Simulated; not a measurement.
# Os2Hf2, a composed functional: a self-consistent calculation at fixed positions

Program: an electronic-structure code (development build), plane waves with its own PAW datasets. The cell is a slab in vacuum. It was generated, and needn't be a real material.

## Input

Lengths are in Å, energies in eV and positions fractional. Keys for the starting density, mixing and convergence are left out.

```yaml
crystal:
  lattice:
    - [3.245398, 0.0, 0.0]
    - [-0.001342, -4.600514, 0.0]
    - [0.0, 0.0, 12.024452]
  atoms:
    - { symbol: Os, position: [0.519527, 0.736856, 0.089856] }
    - { symbol: Os, position: [0.544199, 0.247516, 0.305007] }
    - { symbol: Hf, position: [0.062949, 0.332338, 0.117245] }
    - { symbol: Hf, position: [0.958317, 0.783588, 0.27119] }
kpoints:
  mp_grid: { grid: [6, 4, 1], shift: [0.5, 0.5, 0.0] }
magnetization:
  spin_polarized: false
scf:
  occupations: { method: fermi_dirac }
  lower_state_search: "off"
hamiltonian:
  pseudopotentials: { kind: paw }
  xc:
    exchange: { pbe: { weight: 1.0, kappa: 1.238, mu: 0.1043 } }
    correlation: pbe
basis:
  ecutwfc: 420
```

## Result

- Free energy: -53525.6714 eV per cell, -13381.4178 eV per atom (its zero depends on the PAW datasets)
- Energy extrapolated to zero smearing: -53525.6233 eV per cell
- Valence electrons: 84
- k-points at the start of the run: 12
- Spin: not polarised

Electrons near each atom are the smooth valence density's integral over a sphere (radii in Å: Os 1.40, Hf 1.40). The spheres may overlap, only waves up to 11 Å⁻¹ are summed, and the values aren't ionic charges.

| Atom | Electrons |
|---|---|
| Os 1 | 15.00 |
| Os 2 | 14.79 |
| Hf 3 | 24.35 |
| Hf 4 | 24.22 |

Long-wave Fourier components of the smooth valence density, as its integral over the cell times exp(-iG·r), in electrons:

| h k l | d, Å | Re | Im |
|---|---|---|---|
| 0 0 1 | 12.024 | 23.1 | -64.6 |
| 0 0 2 | 6.012 | -24.9 | -20.7 |
| 0 1 0 | 4.601 | -7.01 | 2.29 |
| 0 1 1 | 4.297 | -6.15 | 1.08 |
| 0 1 -1 | 4.297 | -12.4 | -4.88 |
| 0 0 3 | 4.008 | 3.92 | -2.99 |
| 0 1 2 | 3.654 | -10.6 | 4.74 |
| 0 1 -2 | 3.654 | -0.35 | -18.7 |
| 1 0 0 | 3.245 | 15.3 | 1.64 |
| 1 0 1 | 3.133 | 8.09 | -20.1 |
| 1 0 -1 | 3.133 | 1.92 | 8.93 |
| 0 1 3 | 3.022 | -7.23 | 17.9 |
| 0 1 -3 | 3.022 | 20.9 | -4.62 |
| 0 0 4 | 3.006 | -6.19 | -28.1 |

This state isn't known to be the ground state.
